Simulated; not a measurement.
# VGeO3, r2SCAN0: a self-consistent calculation at fixed positions

Program: an electronic-structure code (development build), plane waves with its own PAW datasets. The cell is a known structure type with other elements put in, at an estimated volume. It was generated, and needn't be a real material.

## Input

Lengths are in Å, energies in eV and positions fractional. Keys for the starting density, mixing and convergence are left out.

```yaml
crystal:
  lattice:
    - [3.48209075, 0.0, 0.0]
    - [0.0, 3.48209075, 0.0]
    - [0.0, 0.0, 3.48209075]
  atoms:
    - { symbol: V, position: [0.0, 0.0, 0.0], spin: 2.0 }
    - { symbol: Ge, position: [0.5, 0.5, 0.5] }
    - { symbol: O, position: [0.0, 0.5, 0.5] }
    - { symbol: O, position: [0.5, 0.0, 0.5] }
    - { symbol: O, position: [0.5, 0.5, 0.0] }
kpoints:
  mp_grid: { grid: [5, 5, 5], shift: [0, 0, 0] }
magnetization:
  spin_polarized: true
scf:
  occupations: { method: fermi_dirac }
hamiltonian:
  pseudopotentials: { kind: paw }
  xc: r2scan0
basis:
  ecutwfc: 500
```

## Result

- Free energy: -8921.2148 eV per cell, -1784.2430 eV per atom (its zero depends on the PAW datasets)
- Energy extrapolated to zero smearing: -8921.2148 eV per cell
- Valence electrons: 45
- k-points at the start of the run: 10
- Spin: collinear
- Total spin moment of the cell: about 3.0 μB

Electrons near each atom are the smooth valence density's integral over a sphere (radii in Å: V 1.40, Ge 1.40, O 0.95). The spheres may overlap, only waves up to 11 Å⁻¹ are summed, and the values aren't ionic charges. The spin moments are the program's own, from other spheres that don't overlap.

| Atom | Electrons | Spin moment, μB |
|---|---|---|
| V 1 | 11.67 | 2.59 |
| Ge 2 | 16.80 | 0.00 |
| O 3 | 6.08 | 0.04 |
| O 4 | 6.08 | 0.04 |
| O 5 | 6.08 | 0.04 |

Long-wave Fourier components of the smooth valence density, as its integral over the cell times exp(-iG·r), in electrons:

| h k l | d, Å | Re | Im |
|---|---|---|---|
| 0 0 1 | 3.482 | -6.01 | 0.00 |
| 0 1 0 | 3.482 | -6.01 | 0.00 |
| 1 0 0 | 3.482 | -6.01 | 0.00 |
| 0 1 1 | 2.462 | 11.7 | 0.00 |
| 0 1 -1 | 2.462 | 11.7 | 0.00 |
| 1 0 1 | 2.462 | 11.7 | 0.00 |
| 1 0 -1 | 2.462 | 11.7 | 0.00 |
| 1 1 0 | 2.462 | 11.7 | 0.00 |
| 1 -1 0 | 2.462 | 11.7 | 0.00 |
| 1 1 1 | 2.010 | 7.99 | 0.00 |
| 1 1 -1 | 2.010 | 7.94 | 0.00 |
| 1 -1 1 | 2.010 | 7.94 | 0.00 |
| 1 -1 -1 | 2.010 | 7.94 | 0.00 |
| 0 0 2 | 1.741 | 19.1 | 0.00 |

This state isn't known to be the ground state. A hybrid can settle in a wrong state on a partly filled d or f shell, so these values are doubtful.
